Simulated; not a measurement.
# ZrCs2F6, HSE06: a self-consistent calculation at fixed positions

Program: an electronic-structure code (development build), plane waves with its own PAW datasets. The cell is a known structure type with other elements put in, then strained and with its atoms displaced. It was generated, and needn't be a real material.

## Input

Lengths are in Å, energies in eV and positions fractional. Keys for the starting density, mixing and convergence are left out.

```yaml
crystal:
  lattice:
    - [3.147373, 5.419055, -0.014508]
    - [-3.118523, 5.402398, -0.017767]
    - [0.002551, -0.014581, 4.892314]
  atoms:
    - { symbol: Zr, position: [0.997833, 0.007318, 0.012875] }
    - { symbol: Cs, position: [0.319946, 0.338028, 0.715002] }
    - { symbol: Cs, position: [0.680198, 0.664731, 0.301279] }
    - { symbol: F, position: [0.152352, 0.703641, 0.21997] }
    - { symbol: F, position: [0.166432, 0.149803, 0.18571] }
    - { symbol: F, position: [0.684149, 0.165444, 0.187056] }
    - { symbol: F, position: [0.856598, 0.318116, 0.802414] }
    - { symbol: F, position: [0.315833, 0.839114, 0.798344] }
    - { symbol: F, position: [0.8564, 0.833363, 0.809807] }
kpoints:
  mp_grid: { grid: [2, 2, 2], shift: [0, 0, 0] }
magnetization:
  spin_polarized: false
scf:
  occupations: { method: fermi_dirac }
hamiltonian:
  pseudopotentials: { kind: paw }
  xc: hse06
basis:
  ecutwfc: 420
```

## Result

The hybrid ran on the mesh above. Its free energy and density were then corrected to a 4×4×4 mesh, by adding the change that a PBE run showed between the two meshes.

- Free energy: -20400.2382 eV per cell, -2266.6931 eV per atom (its zero depends on the PAW datasets)
- Valence electrons: 72
- k-points at the start of the run: 8
- Spin: not polarised

Electrons near each atom are the smooth valence density's integral over a sphere (radii in Å: Zr 1.40, Cs 1.40, F 0.96). The spheres may overlap, only waves up to 11 Å⁻¹ are summed, and the values aren't ionic charges.

| Atom | Electrons |
|---|---|
| Zr 1 | 11.04 |
| Cs 2 | 6.71 |
| Cs 3 | 6.71 |
| F 4 | 6.80 |
| F 5 | 6.83 |
| F 6 | 6.81 |
| F 7 | 6.79 |
| F 8 | 6.78 |
| F 9 | 6.80 |

Long-wave Fourier components of the smooth valence density, as its integral over the cell times exp(-iG·r), in electrons:

| h k l | d, Å | Re | Im |
|---|---|---|---|
| 1 0 0 | 5.435 | 13.7 | -0.65 |
| 1 1 0 | 5.411 | 11.7 | -0.95 |
| 0 1 0 | 5.410 | 12.0 | 0.31 |
| 0 0 1 | 4.892 | 18.2 | -0.40 |
| 1 0 -1 | 3.640 | 11.6 | 0.37 |
| 1 1 -1 | 3.640 | 8.32 | 1.00 |
| 0 1 -1 | 3.636 | 12.9 | -0.29 |
| 1 0 1 | 3.632 | 9.75 | 0.65 |
| 0 1 1 | 3.622 | 10.2 | -3.39 |
| 1 1 1 | 3.618 | 12.4 | -1.94 |
| 2 1 0 | 3.133 | 1.54 | -0.43 |
| 1 -1 0 | 3.133 | 1.65 | -1.62 |
| 1 2 0 | 3.119 | 1.71 | 0.54 |
| 2 0 0 | 2.717 | -11.8 | 0.88 |

This state isn't known to be the ground state.
